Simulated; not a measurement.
# Bi2Ba2S8B2, PBE: a self-consistent calculation at fixed positions

Program: an electronic-structure code (development build), plane waves with its own PAW datasets. The cell is strained, with displaced atoms. It was generated, and needn't be a real material.

## Input

Lengths are in Å, energies in eV and positions fractional. Keys for the starting density, mixing and convergence are left out.

```yaml
crystal:
  lattice:
    - [-0.055906, 6.336528, 0.008558]
    - [7.672781, -3.235348, -0.003152]
    - [1.549875, -0.023756, -7.441313]
  atoms:
    - { symbol: Bi, position: [0.458831, 0.906018, 0.253958] }
    - { symbol: Bi, position: [0.541147, 0.09709, 0.752187] }
    - { symbol: Ba, position: [0.81813, 0.640538, 0.70373] }
    - { symbol: Ba, position: [0.175142, 0.367277, 0.299301] }
    - { symbol: S, position: [0.337443, 0.681046, 0.55067] }
    - { symbol: S, position: [0.634228, 0.319996, 0.445909] }
    - { symbol: S, position: [0.960985, 0.927224, 0.322084] }
    - { symbol: S, position: [0.035132, 0.072683, 0.669422] }
    - { symbol: S, position: [0.586298, 0.700629, 0.076984] }
    - { symbol: S, position: [0.892005, 0.27747, 0.934972] }
    - { symbol: S, position: [0.391023, 0.277383, 0.934346] }
    - { symbol: S, position: [0.107421, 0.723015, 0.066471] }
    - { symbol: B, position: [0.894893, 0.79731, 0.163819] }
    - { symbol: B, position: [0.114024, 0.20597, 0.850696] }
kpoints:
  mp_grid: { grid: [3, 3, 3], shift: [0.0, 0.5, 0.5] }
magnetization:
  spin_polarized: false
scf:
  occupations: { method: fermi_dirac }
  lower_state_search: "off"
hamiltonian:
  pseudopotentials: { kind: paw }
  xc: pbe
basis:
  ecutwfc: 420
```

## Result

- Free energy: -44233.2907 eV per cell, -3159.5208 eV per atom (its zero depends on the PAW datasets)
- Energy extrapolated to zero smearing: -44233.2907 eV per cell
- Valence electrons: 104
- k-points at the start of the run: 14
- Spin: not polarised

Electrons near each atom are the smooth valence density's integral over a sphere (radii in Å: Bi 1.40, Ba 1.40, S 1.32, B 1.15). The spheres may overlap, only waves up to 11 Å⁻¹ are summed, and the values aren't ionic charges.

| Atom | Electrons |
|---|---|
| Bi 1 | 12.66 |
| Bi 2 | 12.66 |
| Ba 3 | 7.31 |
| Ba 4 | 7.33 |
| S 5 | 5.25 |
| S 6 | 5.22 |
| S 7 | 5.58 |
| S 8 | 5.42 |
| S 9 | 5.38 |
| S 10 | 5.43 |
| S 11 | 5.55 |
| S 12 | 5.42 |
| B 13 | 3.20 |
| B 14 | 3.20 |

Long-wave Fourier components of the smooth valence density, as the integral over the cell of the density times exp(-iG·r), in electrons:

| h k l | d, Å | Re | Im |
|---|---|---|---|
| 0 1 0 | 7.484 | 13.3 | -0.11 |
| 0 0 1 | 7.441 | 2.08 | -0.72 |
| 0 1 1 | 5.913 | 15.9 | -0.23 |
| 1 -1 0 | 5.870 | -8.53 | -0.34 |
| 1 0 0 | 5.800 | -10.4 | -0.95 |
| 0 1 -1 | 4.810 | -15.3 | -0.89 |
| 1 -1 -1 | 4.805 | -11.6 | -0.10 |
| 1 0 1 | 4.754 | -8.68 | 0.20 |
| 1 -1 1 | 4.434 | 12.0 | -0.04 |
| 1 0 -1 | 4.414 | 10.5 | -0.18 |
| 1 -2 0 | 3.952 | -9.42 | -0.37 |
| 1 1 0 | 3.888 | -9.80 | 0.52 |
| 1 -2 -1 | 3.753 | -13.2 | -0.94 |
| 0 2 0 | 3.742 | -10.6 | -0.81 |

This state isn't known to be the ground state.
